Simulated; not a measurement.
# Sm4As4Te4, a composed functional: a self-consistent calculation at fixed positions

Program: an electronic-structure code (development build), plane waves with its own PAW datasets. The cell is strained, with displaced atoms. It was generated, and needn't be a real material.

## Input

Lengths are in Å, energies in eV and positions fractional. Keys for the starting density, mixing and convergence are left out.

```yaml
crystal:
  lattice:
    - [7.698943, -3.0e-05, -0.007466]
    - [-1.6e-05, 4.129717, -0.043889]
    - [-0.009791, -0.107418, 9.762037]
  atoms:
    - { symbol: Sm, position: [0.241494, 0.282262, 0.301393] }
    - { symbol: Sm, position: [0.283745, 0.736783, 0.85131] }
    - { symbol: Sm, position: [0.748654, 0.237769, 0.176502] }
    - { symbol: Sm, position: [0.818846, 0.76905, 0.653186] }
    - { symbol: As, position: [0.123936, 0.212263, 0.014251] }
    - { symbol: As, position: [0.430264, 0.802386, 0.549605] }
    - { symbol: As, position: [0.585583, 0.234362, 0.456796] }
    - { symbol: As, position: [0.929274, 0.71934, 0.015679] }
    - { symbol: Te, position: [0.108004, 0.240988, 0.646472] }
    - { symbol: Te, position: [0.440673, 0.851043, 0.162568] }
    - { symbol: Te, position: [0.590116, 0.247361, 0.845597] }
    - { symbol: Te, position: [0.917759, 0.815716, 0.342073] }
kpoints:
  mp_grid: { grid: [3, 4, 2], shift: [0.5, 0.0, 0.0] }
magnetization:
  spin_polarized: false
scf:
  occupations: { method: gaussian, width: 0.2336 }
  lower_state_search: "off"
hamiltonian:
  pseudopotentials: { kind: paw }
  xc:
    exchange: { pbe: { weight: 1.0, kappa: 0.827, mu: 0.1981 } }
    correlation: pbesol
basis:
  ecutwfc: 420
```

## Result

- Free energy: -80216.1153 eV per cell, -6684.6763 eV per atom (its zero depends on the PAW datasets)
- Energy extrapolated to zero smearing: -80214.6720 eV per cell
- Valence electrons: 188
- k-points at the start of the run: 14
- Spin: not polarised

Electrons near each atom are the smooth valence density's integral over a sphere (radii in Å: Sm 1.40, As 1.40, Te 1.40). The spheres may overlap, only waves up to 11 Å⁻¹ are summed, and the values aren't ionic charges.

| Atom | Electrons |
|---|---|
| Sm 1 | 13.79 |
| Sm 2 | 13.77 |
| Sm 3 | 13.88 |
| Sm 4 | 13.69 |
| As 5 | 14.15 |
| As 6 | 14.01 |
| As 7 | 14.09 |
| As 8 | 14.04 |
| Te 9 | 14.23 |
| Te 10 | 14.33 |
| Te 11 | 14.16 |
| Te 12 | 14.31 |

Long-wave Fourier components of the smooth valence density, as its integral over the cell times exp(-iG·r), in electrons:

| h k l | d, Å | Re | Im |
|---|---|---|---|
| 0 0 1 | 9.760 | 2.35 | -6.43 |
| 1 0 0 | 7.699 | -0.37 | -2.98 |
| 1 0 -1 | 6.051 | 7.25 | -5.19 |
| 1 0 1 | 6.039 | 18.0 | -7.30 |
| 0 0 2 | 4.880 | 1.93 | -7.78 |
| 0 1 0 | 4.129 | 17.2 | -3.72 |
| 1 0 -2 | 4.125 | -4.55 | 6.85 |
| 1 0 2 | 4.118 | 8.65 | -8.69 |
| 2 0 0 | 3.849 | 3.89 | 3.34 |
| 0 1 -1 | 3.833 | 4.42 | 5.61 |
| 0 1 1 | 3.773 | -11.5 | -7.29 |
| 1 -1 0 | 3.639 | -1.68 | -4.50 |
| 1 1 0 | 3.639 | -9.53 | 5.57 |
| 2 0 -1 | 3.583 | -20.0 | -3.39 |

This state isn't known to be the ground state.
